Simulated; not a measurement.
# Mn4Ge4Tb4, PBE: a self-consistent calculation at fixed positions

Program: an electronic-structure code (development build), plane waves with its own PAW datasets. The cell is a known structure type with other elements put in, then strained and with its atoms displaced. It was generated, and needn't be a real material.

## Input

Lengths are in Å, energies in eV and positions fractional. Keys for the starting density, mixing and convergence are left out.

```yaml
crystal:
  lattice:
    - [7.038184, 0.054373, -0.095046]
    - [0.031707, 4.06904, 0.018938]
    - [-0.110255, 0.037674, 8.318056]
  atoms:
    - { symbol: Mn, position: [0.14308, 0.235062, 0.059308] }
    - { symbol: Mn, position: [0.356388, 0.743882, 0.55553] }
    - { symbol: Mn, position: [0.650475, 0.258283, 0.448617] }
    - { symbol: Mn, position: [0.858395, 0.752828, 0.946015] }
    - { symbol: Ge, position: [0.271421, 0.250593, 0.36548] }
    - { symbol: Ge, position: [0.241392, 0.757923, 0.877397] }
    - { symbol: Ge, position: [0.753413, 0.251004, 0.130599] }
    - { symbol: Ge, position: [0.745224, 0.758016, 0.618994] }
    - { symbol: Tb, position: [0.018582, 0.248685, 0.682028] }
    - { symbol: Tb, position: [0.472188, 0.758438, 0.184204] }
    - { symbol: Tb, position: [0.517432, 0.240846, 0.812566] }
    - { symbol: Tb, position: [0.976869, 0.74737, 0.315997] }
kpoints:
  mp_grid: { grid: [3, 5, 2], shift: [0.5, 0.0, 0.5] }
magnetization:
  spin_polarized: false
scf:
  occupations: { method: fermi_dirac }
  lower_state_search: "off"
hamiltonian:
  pseudopotentials: { kind: paw }
  xc: pbe
basis:
  ecutwfc: 420
```

## Result

- Free energy: -72531.7582 eV per cell, -6044.3132 eV per atom (its zero depends on the PAW datasets)
- Energy extrapolated to zero smearing: -72529.9921 eV per cell
- Valence electrons: 192
- k-points at the start of the run: 15
- Spin: not polarised

Electrons near each atom are the smooth valence density's integral over a sphere (radii in Å: Mn 1.40, Ge 1.40, Tb 1.40). The spheres may overlap, only waves up to 11 Å⁻¹ are summed, and the values aren't ionic charges.

| Atom | Electrons |
|---|---|
| Mn 1 | 14.29 |
| Mn 2 | 14.26 |
| Mn 3 | 14.33 |
| Mn 4 | 14.24 |
| Ge 5 | 13.08 |
| Ge 6 | 13.06 |
| Ge 7 | 13.02 |
| Ge 8 | 13.10 |
| Tb 9 | 16.91 |
| Tb 10 | 16.91 |
| Tb 11 | 16.91 |
| Tb 12 | 16.91 |

Long-wave Fourier components of the smooth valence density, as the integral over the cell of the density times exp(-iG·r), in electrons:

| h k l | d, Å | Re | Im |
|---|---|---|---|
| 0 0 1 | 8.316 | -0.73 | -1.42 |
| 1 0 0 | 7.036 | -0.43 | -0.21 |
| 1 0 -1 | 5.444 | 7.92 | -2.75 |
| 1 0 1 | 5.301 | 6.89 | -1.94 |
| 0 0 2 | 4.158 | -2.03 | -1.80 |
| 0 1 0 | 4.069 | 2.74 | 0.04 |
| 0 1 1 | 3.668 | 5.19 | 1.21 |
| 0 1 -1 | 3.641 | 0.47 | -0.59 |
| 1 0 -2 | 3.622 | -13.3 | 2.66 |
| 1 1 0 | 3.546 | 0.71 | 0.31 |
| 1 0 2 | 3.538 | 14.8 | 1.61 |
| 2 0 0 | 3.518 | -2.90 | 4.19 |
| 1 -1 0 | 3.498 | -0.91 | -2.15 |
| 2 0 -1 | 3.272 | -0.88 | -3.24 |

This state isn't known to be the ground state. Spin polarisation was switched off, and a magnetic state may lie much lower.
